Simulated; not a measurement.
# N2Pd4F6CdRh, r2SCAN: a self-consistent calculation at fixed positions

Program: an electronic-structure code (development build), plane waves with its own PAW datasets. The cell is a stack of two films. It was generated, and needn't be a real material.

## Input

Lengths are in Å, energies in eV and positions fractional. Keys for the starting density, mixing and convergence are left out.

```yaml
crystal:
  lattice:
    - [4.712124, -0.023135, 0.090024]
    - [0.025356, -5.203999, -0.012628]
    - [0.138853, 0.017772, 7.047113]
  atoms:
    - { symbol: "N", position: [0.175394, 0.849645, 0.243561] }
    - { symbol: "N", position: [0.676795, 0.329151, 0.075219] }
    - { symbol: Pd, position: [0.405914, 0.209159, 0.223088] }
    - { symbol: Pd, position: [0.93876, 0.00172, 0.073597] }
    - { symbol: Pd, position: [0.929392, 0.509353, 0.236827] }
    - { symbol: Pd, position: [0.45985, 0.725558, 0.084023] }
    - { symbol: F, position: [0.456235, 0.859975, 0.819064] }
    - { symbol: F, position: [0.434715, 0.081958, 0.439438] }
    - { symbol: F, position: [0.91946, 0.961224, 0.624861] }
    - { symbol: F, position: [0.280435, 0.351311, 0.818883] }
    - { symbol: F, position: [0.759649, 0.489023, 0.604712] }
    - { symbol: F, position: [0.284593, 0.580652, 0.441063] }
    - { symbol: Cd, position: [0.595432, 0.780159, 0.536068] }
    - { symbol: Rh, position: [0.111167, 0.266959, 0.538104] }
kpoints:
  mp_grid: { grid: [4, 4, 3], shift: [0.0, 0.5, 0.5] }
magnetization:
  spin_polarized: false
scf:
  occupations: { method: fermi_dirac }
  lower_state_search: "off"
hamiltonian:
  pseudopotentials: { kind: paw }
  xc: r2scan
basis:
  ecutwfc: 500
```

## Result

- Free energy: -48238.1981 eV per cell, -3445.5856 eV per atom (its zero depends on the PAW datasets)
- Energy extrapolated to zero smearing: -48238.1072 eV per cell
- Valence electrons: 161
- k-points at the start of the run: 24
- Spin: not polarised

Electrons near each atom are the smooth valence density's integral over a sphere (radii in Å: N 1.02, Pd 1.40, F 0.96, Cd 1.40, Rh 1.40). The spheres may overlap, only waves up to 11 Å⁻¹ are summed, and the values aren't ionic charges.

| Atom | Electrons |
|---|---|
| N 1 | 5.05 |
| N 2 | 5.03 |
| Pd 3 | 18.79 |
| Pd 4 | 17.58 |
| Pd 5 | 17.62 |
| Pd 6 | 17.70 |
| F 7 | 6.75 |
| F 8 | 7.14 |
| F 9 | 6.82 |
| F 10 | 6.62 |
| F 11 | 6.88 |
| F 12 | 6.87 |
| Cd 13 | 20.03 |
| Rh 14 | 16.65 |

Long-wave Fourier components of the smooth valence density, as its integral over the cell times exp(-iG·r), in electrons:

| h k l | d, Å | Re | Im |
|---|---|---|---|
| 0 0 1 | 7.043 | -12.2 | -30.8 |
| 0 1 0 | 5.204 | 3.68 | 4.28 |
| 1 0 0 | 4.709 | -11.1 | -6.69 |
| 0 1 -1 | 4.196 | 12.8 | -1.69 |
| 0 1 1 | 4.175 | 2.84 | 7.93 |
| 1 0 1 | 3.987 | -4.87 | -0.97 |
| 1 0 -1 | 3.846 | 4.64 | 2.41 |
| 0 0 2 | 3.522 | 13.5 | -37.7 |
| 1 1 0 | 3.509 | -20.1 | -20.7 |
| 1 -1 0 | 3.475 | 12.4 | 18.9 |
| 1 1 1 | 3.173 | 34.6 | 10.9 |
| 1 -1 1 | 3.157 | -23.5 | 5.86 |
| 1 1 -1 | 3.110 | 21.6 | 7.35 |
| 1 -1 -1 | 3.077 | 17.0 | -19.6 |

This state isn't known to be the ground state.
